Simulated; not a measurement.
# V2Mn4O8, r2SCAN: a self-consistent calculation at fixed positions

Program: an electronic-structure code (development build), plane waves with its own PAW datasets. The cell is a known structure type with other elements put in, at an estimated volume. It was generated, and needn't be a real material.

## Input

Lengths are in Å, energies in eV and positions fractional. Keys for the starting density, mixing and convergence are left out.

```yaml
crystal:
  lattice:
    - [0.0, 4.17532143, 4.17532143]
    - [4.17532143, 0.0, 4.17532143]
    - [4.17532143, 4.17532143, 0.0]
  atoms:
    - { symbol: V, position: [0.0, 0.0, 0.0] }
    - { symbol: V, position: [0.25, 0.25, 0.25] }
    - { symbol: Mn, position: [0.625, 0.625, 0.625] }
    - { symbol: Mn, position: [0.125, 0.625, 0.625] }
    - { symbol: Mn, position: [0.625, 0.625, 0.125] }
    - { symbol: Mn, position: [0.625, 0.125, 0.625] }
    - { symbol: O, position: [0.3899, 0.3899, 0.3899] }
    - { symbol: O, position: [0.4197, 0.8601, 0.8601] }
    - { symbol: O, position: [0.3899, 0.3899, 0.8303] }
    - { symbol: O, position: [0.8601, 0.4197, 0.8601] }
    - { symbol: O, position: [0.8303, 0.3899, 0.3899] }
    - { symbol: O, position: [0.8601, 0.8601, 0.8601] }
    - { symbol: O, position: [0.3899, 0.8303, 0.3899] }
    - { symbol: O, position: [0.8601, 0.8601, 0.4197] }
kpoints:
  mp_grid: { grid: [4, 4, 4], shift: [0.0, 0.0, 0.0] }
magnetization:
  spin_polarized: false
scf:
  occupations: { method: gaussian, width: 0.0313 }
  lower_state_search: "off"
hamiltonian:
  pseudopotentials: { kind: paw }
  xc: r2scan
basis:
  ecutwfc: 500
```

## Result

- Free energy: -25997.4572 eV per cell, -1856.9612 eV per atom (its zero depends on the PAW datasets)
- Energy extrapolated to zero smearing: -25997.4412 eV per cell
- Valence electrons: 134
- k-points at the start of the run: 8
- Spin: not polarised

Electrons near each atom are the smooth valence density's integral over a sphere (radii in Å: V 1.40, Mn 1.40, O 0.95). The spheres may overlap, only waves up to 11 Å⁻¹ are summed, and the values aren't ionic charges.

| Atom | Electrons |
|---|---|
| V 1 | 12.24 |
| V 2 | 12.24 |
| Mn 3 | 15.43 |
| Mn 4 | 15.43 |
| Mn 5 | 15.43 |
| Mn 6 | 15.43 |
| O 7 | 5.77 |
| O 8 | 5.77 |
| O 9 | 5.77 |
| O 10 | 5.77 |
| O 11 | 5.77 |
| O 12 | 5.77 |
| O 13 | 5.77 |
| O 14 | 5.77 |

Long-wave Fourier components of the smooth valence density, as its integral over the cell times exp(-iG·r), in electrons:

| h k l | d, Å | Re | Im |
|---|---|---|---|
| 0 0 1 | 4.821 | -11.7 | 11.7 |
| 0 1 0 | 4.821 | -11.7 | 11.7 |
| 1 0 0 | 4.821 | -11.7 | 11.7 |
| 1 1 1 | 4.821 | -11.7 | -11.7 |
| 0 1 -1 | 2.952 | 17.5 | 0.00 |
| 1 0 -1 | 2.952 | 17.5 | 0.00 |
| 1 1 2 | 2.952 | 17.5 | 0.00 |
| 1 -1 0 | 2.952 | 17.5 | 0.00 |
| 1 2 1 | 2.952 | 17.5 | 0.00 |
| 2 1 1 | 2.952 | 17.5 | 0.00 |
| 0 1 2 | 2.518 | 19.3 | 19.3 |
| 0 2 1 | 2.518 | 19.3 | 19.3 |
| 1 0 2 | 2.518 | 19.3 | 19.3 |
| 1 -1 1 | 2.518 | 19.3 | -19.3 |

This state isn't known to be the ground state.
